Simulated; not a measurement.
# Pd2O4, r2SCAN with spin-orbit coupling: a self-consistent calculation at fixed positions

Program: an electronic-structure code (development build), plane waves with its own PAW datasets. The cell is a known structure type with other elements put in, then strained and with its atoms displaced. It was generated, and needn't be a real material.

## Input

Lengths are in Å, energies in eV and positions fractional. Keys for the starting density, mixing and convergence are left out.

```yaml
crystal:
  lattice:
    - [4.328106, -0.0454, -0.011492]
    - [-0.0454, 4.288731, -0.032642]
    - [-0.007621, -0.021647, 2.850702]
  atoms:
    - { symbol: Pd, position: [0.973923, 0.987291, 0.987093], spin: 1, spin_axis: [-0.00267, -0.00759, 0.99997] }
    - { symbol: Pd, position: [0.492651, 0.521682, 0.49986], spin: 1, spin_axis: [-0.00267, -0.00759, 0.99997] }
    - { symbol: O, position: [0.304828, 0.303215, 0.005789] }
    - { symbol: O, position: [0.195394, 0.816128, 0.485575] }
    - { symbol: O, position: [0.700174, 0.720027, 0.018818] }
    - { symbol: O, position: [0.803107, 0.211084, 0.503828] }
kpoints:
  mp_grid: { grid: [4, 4, 6], shift: [0.0, 0.5, 0.0] }
magnetization:
  noncollinear: true
  spin_orbit: true
scf:
  occupations: { method: fermi_dirac, width: 0.0121 }
hamiltonian:
  pseudopotentials: { kind: paw_fr }
  xc: r2scan
basis:
  ecutwfc: 500
```

## Result

- Free energy: -16219.9342 eV per cell, -2703.3224 eV per atom (its zero depends on the PAW datasets)
- Energy extrapolated to zero smearing: -16219.9339 eV per cell
- Valence electrons: 60
- k-points at the start of the run: 96
- Spin: spinor wavefunctions, with every site's spin moment under 0.01 μB

Electrons near each atom are the smooth valence density's integral over a sphere (radii in Å: Pd 1.40, O 0.95). The spheres may overlap, only waves up to 11 Å⁻¹ are summed, and the values aren't ionic charges.

| Atom | Electrons |
|---|---|
| Pd 1 | 19.51 |
| Pd 2 | 18.98 |
| O 3 | 5.87 |
| O 4 | 5.94 |
| O 5 | 6.17 |
| O 6 | 5.88 |

Long-wave Fourier components of the smooth valence density, as the integral over the cell of the density times exp(-iG·r), in electrons:

| h k l | d, Å | Re | Im |
|---|---|---|---|
| 1 0 0 | 4.327 | -0.10 | 1.69 |
| 0 1 0 | 4.288 | 0.74 | 2.89 |
| 1 -1 0 | 3.079 | 24.8 | 2.94 |
| 1 1 0 | 3.014 | 23.8 | 1.65 |
| 0 0 1 | 2.850 | -0.04 | -0.07 |
| 0 1 -1 | 2.391 | 13.4 | -0.93 |
| 1 0 -1 | 2.386 | 13.7 | 1.12 |
| 1 0 1 | 2.374 | 13.1 | 2.77 |
| 0 1 1 | 2.357 | 14.5 | 0.58 |
| 2 0 0 | 2.164 | 5.58 | 3.52 |
| 0 2 0 | 2.144 | 5.11 | 0.81 |
| 1 -1 1 | 2.099 | 11.3 | 0.32 |
| 1 1 -1 | 2.086 | -11.7 | 2.79 |
| 1 -1 -1 | 2.084 | 11.7 | -0.25 |

This state isn't known to be the ground state.
